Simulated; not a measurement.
# K2CuBr6, PBE: a self-consistent calculation at fixed positions

Program: an electronic-structure code (development build), plane waves with its own PAW datasets. The cell is a known structure type with other elements put in, then strained and with its atoms displaced. It was generated, and needn't be a real material.

## Input

Lengths are in Å, energies in eV and positions fractional. Keys for the starting density, mixing and convergence are left out.

```yaml
crystal:
  lattice:
    - [0.011975, 5.406365, 5.126338]
    - [5.46386, -0.034767, 5.173079]
    - [5.183594, 5.17284, 0.245499]
  atoms:
    - { symbol: K, position: [0.223045, 0.207644, 0.323636] }
    - { symbol: K, position: [0.743269, 0.708376, 0.785815] }
    - { symbol: Cu, position: [0.965495, 0.014664, 0.985863] }
    - { symbol: Br, position: [0.75409, 0.218193, 0.219547] }
    - { symbol: Br, position: [0.253646, 0.739369, 0.250268] }
    - { symbol: Br, position: [0.200965, 0.78631, 0.759851] }
    - { symbol: Br, position: [0.780994, 0.199042, 0.751568] }
    - { symbol: Br, position: [0.25676, 0.236998, 0.768161] }
    - { symbol: Br, position: [0.756958, 0.705007, 0.263443] }
kpoints:
  mp_grid: { grid: [3, 3, 3], shift: [0.5, 0.0, 0.0] }
magnetization:
  spin_polarized: false
scf:
  occupations: { method: fermi_dirac }
  lower_state_search: "off"
hamiltonian:
  pseudopotentials: { kind: paw }
  xc: pbe
basis:
  ecutwfc: 420
```

## Result

- Free energy: -26406.6195 eV per cell, -2934.0688 eV per atom (its zero depends on the PAW datasets)
- Energy extrapolated to zero smearing: -26406.5031 eV per cell
- Valence electrons: 79
- k-points at the start of the run: 14
- Spin: not polarised

Electrons near each atom are the smooth valence density's integral over a sphere (radii in Å: K 1.40, Cu 1.40, Br 1.40). The spheres may overlap, only waves up to 11 Å⁻¹ are summed, and the values aren't ionic charges.

| Atom | Electrons |
|---|---|
| K 1 | 7.82 |
| K 2 | 7.78 |
| Cu 3 | 18.63 |
| Br 4 | 6.05 |
| Br 5 | 5.92 |
| Br 6 | 6.02 |
| Br 7 | 6.12 |
| Br 8 | 5.95 |
| Br 9 | 5.97 |

Long-wave Fourier components of the smooth valence density, as its integral over the cell times exp(-iG·r), in electrons:

| h k l | d, Å | Re | Im |
|---|---|---|---|
| 0 1 0 | 6.147 | 20.2 | -1.53 |
| 1 1 1 | 6.110 | 18.1 | 4.00 |
| 1 0 0 | 6.073 | 20.9 | 3.98 |
| 0 0 1 | 5.727 | 17.2 | 2.14 |
| 0 1 1 | 5.306 | 13.9 | 3.41 |
| 1 0 1 | 5.299 | 12.9 | 10.4 |
| 1 1 0 | 5.018 | 14.1 | -2.19 |
| 1 -1 0 | 3.851 | 19.7 | 2.33 |
| 1 2 1 | 3.756 | 19.7 | 4.37 |
| 2 1 1 | 3.720 | 17.6 | 10.9 |
| 1 1 2 | 3.655 | 18.5 | -1.90 |
| 0 1 -1 | 3.572 | 17.4 | -0.41 |
| 1 0 -1 | 3.545 | 18.2 | 5.19 |
| 0 2 1 | 3.271 | 12.7 | -1.08 |

This state isn't known to be the ground state.
